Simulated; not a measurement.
# Cr4Si2O8, r2SCAN: a self-consistent calculation at fixed positions

Program: an electronic-structure code (development build), plane waves with its own PAW datasets. The cell is a known structure type with other elements put in, at an estimated volume. It was generated, and needn't be a real material.

## Input

Lengths are in Å, energies in eV and positions fractional. Keys for the starting density, mixing and convergence are left out.

```yaml
crystal:
  lattice:
    - [0.0, 4.104233, 4.104233]
    - [4.104233, 0.0, 4.104233]
    - [4.104233, 4.104233, 0.0]
  atoms:
    - { symbol: Cr, position: [0.625, 0.625, 0.625], spin: 3.0 }
    - { symbol: Cr, position: [0.125, 0.625, 0.625], spin: 3.0 }
    - { symbol: Cr, position: [0.625, 0.625, 0.125], spin: 3.0 }
    - { symbol: Cr, position: [0.625, 0.125, 0.625], spin: 3.0 }
    - { symbol: Si, position: [0.0, 0.0, 0.0] }
    - { symbol: Si, position: [0.25, 0.25, 0.25] }
    - { symbol: O, position: [0.3685, 0.3685, 0.3685] }
    - { symbol: O, position: [0.3555, 0.8815, 0.8815] }
    - { symbol: O, position: [0.3685, 0.3685, 0.8945] }
    - { symbol: O, position: [0.8815, 0.3555, 0.8815] }
    - { symbol: O, position: [0.8945, 0.3685, 0.3685] }
    - { symbol: O, position: [0.8815, 0.8815, 0.8815] }
    - { symbol: O, position: [0.3685, 0.8945, 0.3685] }
    - { symbol: O, position: [0.8815, 0.8815, 0.3555] }
kpoints:
  mp_grid: { grid: [4, 4, 4], shift: [0.0, 0.0, 0.0] }
magnetization:
  spin_polarized: true
scf:
  occupations: { method: fermi_dirac }
hamiltonian:
  pseudopotentials: { kind: paw }
  xc: r2scan
basis:
  ecutwfc: 500
```

## Result

- Free energy: -19367.0922 eV per cell, -1383.3637 eV per atom (its zero depends on the PAW datasets)
- Energy extrapolated to zero smearing: -19366.9436 eV per cell
- Valence electrons: 112
- k-points at the start of the run: 36 (the crystal's symmetry wasn't imposed)
- Spin: collinear
- Total spin moment of the cell: about 0.0 μB

Electrons near each atom are the smooth valence density's integral over a sphere (radii in Å: Cr 1.40, Si 1.40, O 0.95). The spheres may overlap, only waves up to 11 Å⁻¹ are summed, and the values aren't ionic charges. The spin moments are the program's own, from other spheres that don't overlap.

| Atom | Electrons | Spin moment, μB |
|---|---|---|
| Cr 1 | 13.57 | -3.11 |
| Cr 2 | 13.57 | -3.11 |
| Cr 3 | 13.57 | 3.11 |
| Cr 4 | 13.57 | 3.11 |
| Si 5 | 6.29 | 0.00 |
| Si 6 | 6.29 | 0.00 |
| O 7 | 5.88 | 0.01 |
| O 8 | 5.88 | 0.01 |
| O 9 | 5.88 | -0.01 |
| O 10 | 5.88 | -0.01 |
| O 11 | 5.88 | 0.01 |
| O 12 | 5.88 | 0.01 |
| O 13 | 5.88 | -0.01 |
| O 14 | 5.88 | -0.01 |

Long-wave Fourier components of the smooth valence density, as its integral over the cell times exp(-iG·r), in electrons:

| h k l | d, Å | Re | Im |
|---|---|---|---|
| 0 0 1 | 4.739 | -12.3 | 12.3 |
| 0 1 0 | 4.739 | -12.3 | 12.3 |
| 1 0 0 | 4.739 | -12.3 | 12.3 |
| 1 1 1 | 4.739 | -12.3 | -12.3 |
| 0 1 -1 | 2.902 | 1.76 | 0.00 |
| 1 0 -1 | 2.902 | 1.77 | 0.00 |
| 1 1 2 | 2.902 | 1.77 | 0.00 |
| 1 2 1 | 2.902 | 1.77 | 0.00 |
| 1 -1 0 | 2.902 | 1.77 | 0.00 |
| 2 1 1 | 2.902 | 1.76 | 0.00 |
| 0 1 2 | 2.475 | 12.5 | 12.5 |
| 0 2 1 | 2.475 | 12.5 | 12.5 |
| 1 0 2 | 2.475 | 12.5 | 12.5 |
| 1 1 -1 | 2.475 | 12.5 | -12.5 |

This state isn't known to be the ground state.
